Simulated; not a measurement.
# Si2WCu2, PBE +U: a self-consistent calculation at fixed positions

Program: an electronic-structure code (development build), plane waves with its own PAW datasets. The cell is a known structure type with other elements put in, then strained and with its atoms displaced. It was generated, and needn't be a real material.

## Input

Lengths are in Å, energies in eV and positions fractional. Keys for the starting density, mixing and convergence are left out.

```yaml
crystal:
  lattice:
    - [-0.000832, 3.921345, -0.006516]
    - [3.911777, -0.000832, -0.007165]
    - [1.96434, 1.968321, -4.852116]
  atoms:
    - { symbol: Si, position: [0.370857, 0.367059, 0.234518] }
    - { symbol: Si, position: [0.60995, 0.604304, 0.767857] }
    - { symbol: W, position: [0.004234, 0.009485, 0.000786], spin: 1.0 }
    - { symbol: Cu, position: [0.746361, 0.269944, 0.505044], spin: 1.0 }
    - { symbol: Cu, position: [0.235758, 0.746016, 0.50833], spin: 1.0 }
kpoints:
  mp_grid: { grid: [5, 5, 4], shift: [0.5, 0.5, 0.5] }
magnetization:
  spin_polarized: true
scf:
  occupations: { method: fermi_dirac }
hamiltonian:
  pseudopotentials: { kind: paw }
  xc: pbe
  hubbard:
    sites: [{ species: Cu, l: d, u_eff: 3.26 }]
    projectors: all-electron-ortho-atomic
basis:
  ecutwfc: 420
```

## Result

- Free energy: -24903.3101 eV per cell, -4980.6620 eV per atom (its zero depends on the PAW datasets)
- Energy extrapolated to zero smearing: -24903.2455 eV per cell
- Valence electrons: 60
- k-points at the start of the run: 50
- Spin: collinear, with every site's spin moment under 0.01 μB

Electrons near each atom are the smooth valence density's integral over a sphere (radii in Å: Si 1.40, W 1.40, Cu 1.40). The spheres may overlap, only waves up to 11 Å⁻¹ are summed, and the values aren't ionic charges.

| Atom | Electrons |
|---|---|
| Si 1 | 3.65 |
| Si 2 | 3.72 |
| W 3 | 12.01 |
| Cu 4 | 18.96 |
| Cu 5 | 18.95 |

Long-wave Fourier components of the smooth valence density, as its integral over the cell times exp(-iG·r), in electrons:

| h k l | d, Å | Re | Im |
|---|---|---|---|
| 0 0 1 | 4.845 | -22.7 | 1.37 |
| 1 0 1 | 3.639 | 5.54 | -0.44 |
| 0 1 1 | 3.632 | 8.30 | -1.00 |
| 1 0 0 | 3.631 | 7.39 | -0.34 |
| 0 1 0 | 3.623 | 3.95 | -0.66 |
| 1 -1 0 | 2.770 | -19.6 | -2.83 |
| 1 1 1 | 2.769 | -19.7 | 0.64 |
| 1 0 2 | 2.497 | 6.57 | -0.20 |
| 0 1 2 | 2.495 | 4.77 | -0.16 |
| 1 0 -1 | 2.489 | 5.07 | -0.21 |
| 0 1 -1 | 2.486 | 8.45 | -0.28 |
| 0 0 2 | 2.423 | 30.5 | -2.23 |
| 1 1 2 | 2.409 | 31.2 | -2.54 |
| 1 -1 -1 | 2.405 | 31.0 | 4.04 |

This state isn't known to be the ground state.
